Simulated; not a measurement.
# Si4O6, Hartree-Fock: a self-consistent calculation at fixed positions

Program: an electronic-structure code (development build), plane waves with its own PAW datasets. The cell is a crystal's, with a point defect. It was generated, and needn't be a real material.

## Input

Lengths are in Å, energies in eV and positions fractional. Keys for the starting density, mixing and convergence are left out.

```yaml
crystal:
  lattice:
    - [2.456801, 4.305007, -0.022279]
    - [-2.422869, 4.285417, 0.01115]
    - [-0.040777, -2.869138, 4.307617]
  atoms:
    - { symbol: Si, position: [0.37418, 0.356627, 0.065578] }
    - { symbol: Si, position: [0.151517, 0.148639, 0.417134] }
    - { symbol: Si, position: [0.657005, 0.632028, 0.931418] }
    - { symbol: O, position: [0.860512, 0.859211, 0.576795] }
    - { symbol: O, position: [0.544777, 0.960817, 0.750836] }
    - { symbol: O, position: [0.245973, 0.550492, 0.751634] }
    - { symbol: O, position: [0.942239, 0.250184, 0.743531] }
    - { symbol: O, position: [0.449679, 0.056885, 0.265467] }
    - { symbol: O, position: [0.75375, 0.444447, 0.245766] }
    - { symbol: Si, position: [0.057692, 0.748942, 0.253217] }
kpoints:
  mp_grid: { grid: [3, 3, 3], shift: [0, 0, 0] }
magnetization:
  spin_polarized: false
scf:
  occupations: { method: fermi_dirac }
hamiltonian:
  pseudopotentials: { kind: paw }
  xc: hf
total_charge: -2
basis:
  ecutwfc: 420
```

## Result

The hybrid ran on the mesh above. Its free energy and density were then corrected to a 5×5×4 mesh, by adding the change that a PBE run showed between the two meshes.

- Free energy: -5808.8443 eV per cell, -580.8844 eV per atom (its zero depends on the PAW datasets)
- Valence electrons: 54
- k-points at the start of the run: 14
- Spin: not polarised

Electrons near each atom are the smooth valence density's integral over a sphere (radii in Å: Si 1.40, O 0.95). The spheres may overlap, only waves up to 11 Å⁻¹ are summed, and the values aren't ionic charges.

| Atom | Electrons |
|---|---|
| Si 1 | 4.95 |
| Si 2 | 5.01 |
| Si 3 | 4.67 |
| O 4 | 5.84 |
| O 5 | 5.93 |
| O 6 | 5.93 |
| O 7 | 5.94 |
| O 8 | 5.98 |
| O 9 | 6.02 |
| Si 10 | 5.11 |

Long-wave Fourier components of the smooth valence density, as its integral over the cell times exp(-iG·r), in electrons:

| h k l | d, Å | Re | Im |
|---|---|---|---|
| 0 0 1 | 4.304 | -3.36 | 4.49 |
| 1 1 -1 | 4.079 | 5.88 | -3.57 |
| 0 1 0 | 4.031 | 2.25 | -1.02 |
| 1 0 0 | 4.027 | -0.33 | 3.80 |
| 1 0 -1 | 3.576 | -6.01 | -6.32 |
| 1 1 0 | 3.572 | -6.40 | 1.24 |
| 0 1 -1 | 3.520 | -3.36 | -3.42 |
| 1 1 -2 | 2.583 | -1.05 | 5.29 |
| 0 1 1 | 2.579 | -5.92 | -0.99 |
| 1 0 1 | 2.556 | -0.91 | 1.93 |
| 2 1 -1 | 2.478 | -3.01 | -2.37 |
| 1 2 -1 | 2.461 | -4.54 | 2.68 |
| 1 -1 0 | 2.440 | -5.43 | 2.23 |
| 1 0 -2 | 2.221 | 1.33 | 3.60 |

This state isn't known to be the ground state.
